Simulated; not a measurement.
# Ta12Sm, PBE: a self-consistent calculation at fixed positions

Program: an electronic-structure code (development build), plane waves with its own PAW datasets. The cell is disordered. It was generated, and needn't be a real material.

## Input

Lengths are in Å, energies in eV and positions fractional. Keys for the starting density, mixing and convergence are left out.

```yaml
crystal:
  lattice:
    - [6.369499, -0.3025, 0.395449]
    - [-0.136496, 6.029494, -0.40764]
    - [0.548478, -0.22138, 6.772997]
  atoms:
    - { symbol: Ta, position: [0.301961, 0.221184, 0.116741] }
    - { symbol: Ta, position: [0.943858, 0.786382, 0.83046] }
    - { symbol: Ta, position: [0.341866, 0.700865, 0.86306] }
    - { symbol: Ta, position: [0.021814, 0.380149, 0.926671] }
    - { symbol: Ta, position: [0.673374, 0.058829, 0.015394] }
    - { symbol: Ta, position: [0.62991, 0.450251, 0.638468] }
    - { symbol: Ta, position: [0.835166, 0.201713, 0.336982] }
    - { symbol: Ta, position: [0.105566, 0.104857, 0.589029] }
    - { symbol: Ta, position: [0.612214, 0.989063, 0.635118] }
    - { symbol: Ta, position: [0.634966, 0.520801, 0.035469] }
    - { symbol: Ta, position: [0.053152, 0.523401, 0.513115] }
    - { symbol: Ta, position: [0.444379, 0.675286, 0.389654] }
    - { symbol: Sm, position: [0.065586, 0.820169, 0.218615] }
kpoints:
  mp_grid: { grid: [3, 3, 3], shift: [0.5, 0.0, 0.0] }
magnetization:
  spin_polarized: false
scf:
  occupations: { method: fermi_dirac }
  lower_state_search: "off"
hamiltonian:
  pseudopotentials: { kind: paw }
  xc: pbe
basis:
  ecutwfc: 420
```

## Result

- Free energy: -127414.6882 eV per cell, -9801.1299 eV per atom (its zero depends on the PAW datasets)
- Energy extrapolated to zero smearing: -127414.2178 eV per cell
- Valence electrons: 172
- k-points at the start of the run: 14
- Spin: not polarised

Electrons near each atom are the smooth valence density's integral over a sphere (radii in Å: Ta 1.40, Sm 1.40). The spheres may overlap, only waves up to 11 Å⁻¹ are summed, and the values aren't ionic charges.

| Atom | Electrons |
|---|---|
| Ta 1 | 11.27 |
| Ta 2 | 11.75 |
| Ta 3 | 11.47 |
| Ta 4 | 11.56 |
| Ta 5 | 11.60 |
| Ta 6 | 11.47 |
| Ta 7 | 11.61 |
| Ta 8 | 11.29 |
| Ta 9 | 11.39 |
| Ta 10 | 11.62 |
| Ta 11 | 11.64 |
| Ta 12 | 11.37 |
| Sm 13 | 14.19 |

Long-wave Fourier components of the smooth valence density, as its integral over the cell times exp(-iG·r), in electrons:

| h k l | d, Å | Re | Im |
|---|---|---|---|
| 0 0 1 | 6.700 | 6.15 | 5.72 |
| 1 0 0 | 6.311 | 10.3 | 5.70 |
| 0 1 0 | 6.003 | -5.04 | 4.16 |
| 1 0 1 | 4.945 | -9.91 | -2.24 |
| 0 1 -1 | 4.691 | 4.80 | 5.43 |
| 1 -1 0 | 4.487 | -5.87 | 6.50 |
| 1 0 -1 | 4.308 | 2.90 | 3.52 |
| 0 1 1 | 4.279 | -5.91 | -3.75 |
| 1 1 0 | 4.224 | 14.2 | -0.11 |
| 1 -1 1 | 4.053 | 0.79 | -11.2 |
| 1 1 1 | 3.618 | -4.10 | -1.22 |
| 1 1 -1 | 3.530 | -6.99 | 19.6 |
| 1 -1 -1 | 3.470 | 7.45 | -5.92 |
| 0 0 2 | 3.350 | 11.9 | -4.69 |

This state isn't known to be the ground state.
